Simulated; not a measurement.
# SeCu2MgO12, PBE: a self-consistent calculation at fixed positions

Program: an electronic-structure code (development build), plane waves with its own PAW datasets. The cell is a slab in vacuum. It was generated, and needn't be a real material.

## Input

Lengths are in Å, energies in eV and positions fractional. Keys for the starting density, mixing and convergence are left out.

```yaml
crystal:
  lattice:
    - [5.236741, 0.0, 0.0]
    - [0.07365, -9.519863, 0.0]
    - [0.0, 0.0, 20.35542879]
  atoms:
    - { symbol: Se, position: [0.261069, 0.010342, 0.49901052] }
    - { symbol: Cu, position: [0.740458, 0.001165, 0.57349639] }
    - { symbol: Cu, position: [0.759041, 0.008092, 0.42783502] }
    - { symbol: Mg, position: [0.248544, 0.509579, 0.50390145] }
    - { symbol: O, position: [0.409733, 0.10667, 0.42650361] }
    - { symbol: O, position: [0.420948, 0.111262, 0.5668031] }
    - { symbol: O, position: [0.938786, 0.098832, 0.49979019] }
    - { symbol: O, position: [0.095704, 0.894046, 0.42983383] }
    - { symbol: O, position: [0.087267, 0.903293, 0.5669626] }
    - { symbol: O, position: [0.547649, 0.901887, 0.49713218] }
    - { symbol: O, position: [0.404846, 0.373175, 0.4267521] }
    - { symbol: O, position: [0.393757, 0.385779, 0.56769709] }
    - { symbol: O, position: [0.966247, 0.380212, 0.50030153] }
    - { symbol: O, position: [0.088813, 0.624928, 0.42907127] }
    - { symbol: O, position: [0.112961, 0.622962, 0.56532932] }
    - { symbol: O, position: [0.544705, 0.624059, 0.49707058] }
kpoints:
  mp_grid: { grid: [4, 2, 1], shift: [0.0, 0.0, 0.0] }
magnetization:
  spin_polarized: false
scf:
  occupations: { method: fermi_dirac }
hamiltonian:
  pseudopotentials: { kind: paw }
  xc: pbe
basis:
  ecutwfc: 420
efield:
  axis: 3
  dipole_correction: true
```

## Result

- Free energy: -27409.3450 eV per cell, -1713.0841 eV per atom (its zero depends on the PAW datasets)
- Energy extrapolated to zero smearing: -27408.8436 eV per cell
- Valence electrons: 136
- k-points at the start of the run: 6
- Spin: not polarised

Electrons near each atom are the smooth valence density's integral over a sphere (radii in Å: Se 1.40, Cu 1.40, Mg 1.40, O 0.95). The spheres may overlap, only waves up to 11 Å⁻¹ are summed, and the values aren't ionic charges.

| Atom | Electrons |
|---|---|
| Se 1 | 16.33 |
| Cu 2 | 18.47 |
| Cu 3 | 18.51 |
| Mg 4 | 10.66 |
| O 5 | 5.44 |
| O 6 | 5.48 |
| O 7 | 5.56 |
| O 8 | 5.39 |
| O 9 | 5.43 |
| O 10 | 5.58 |
| O 11 | 5.12 |
| O 12 | 5.18 |
| O 13 | 5.17 |
| O 14 | 5.14 |
| O 15 | 5.23 |
| O 16 | 5.18 |

Long-wave Fourier components of the smooth valence density, as its integral over the cell times exp(-iG·r), in electrons:

| h k l | d, Å | Re | Im |
|---|---|---|---|
| 0 0 1 | 20.355 | -127 | -0.65 |
| 0 0 2 | 10.178 | 101 | 0.93 |
| 0 1 0 | 9.520 | 44.6 | -1.61 |
| 0 1 1 | 8.623 | -40.7 | 1.07 |
| 0 1 -1 | 8.623 | -40.2 | 1.70 |
| 0 1 2 | 6.952 | 29.5 | -0.12 |
| 0 1 -2 | 6.952 | 28.8 | -1.47 |
| 0 0 3 | 6.785 | -64.7 | -0.64 |
| 0 1 3 | 5.525 | -13.7 | -1.07 |
| 0 1 -3 | 5.525 | -13.1 | 1.13 |
| 1 0 0 | 5.237 | -1.23 | -6.20 |
| 0 0 4 | 5.089 | 27.3 | -0.17 |
| 1 0 1 | 5.072 | 0.98 | 6.49 |
| 1 0 -1 | 5.072 | 1.21 | 7.86 |

This state isn't known to be the ground state.
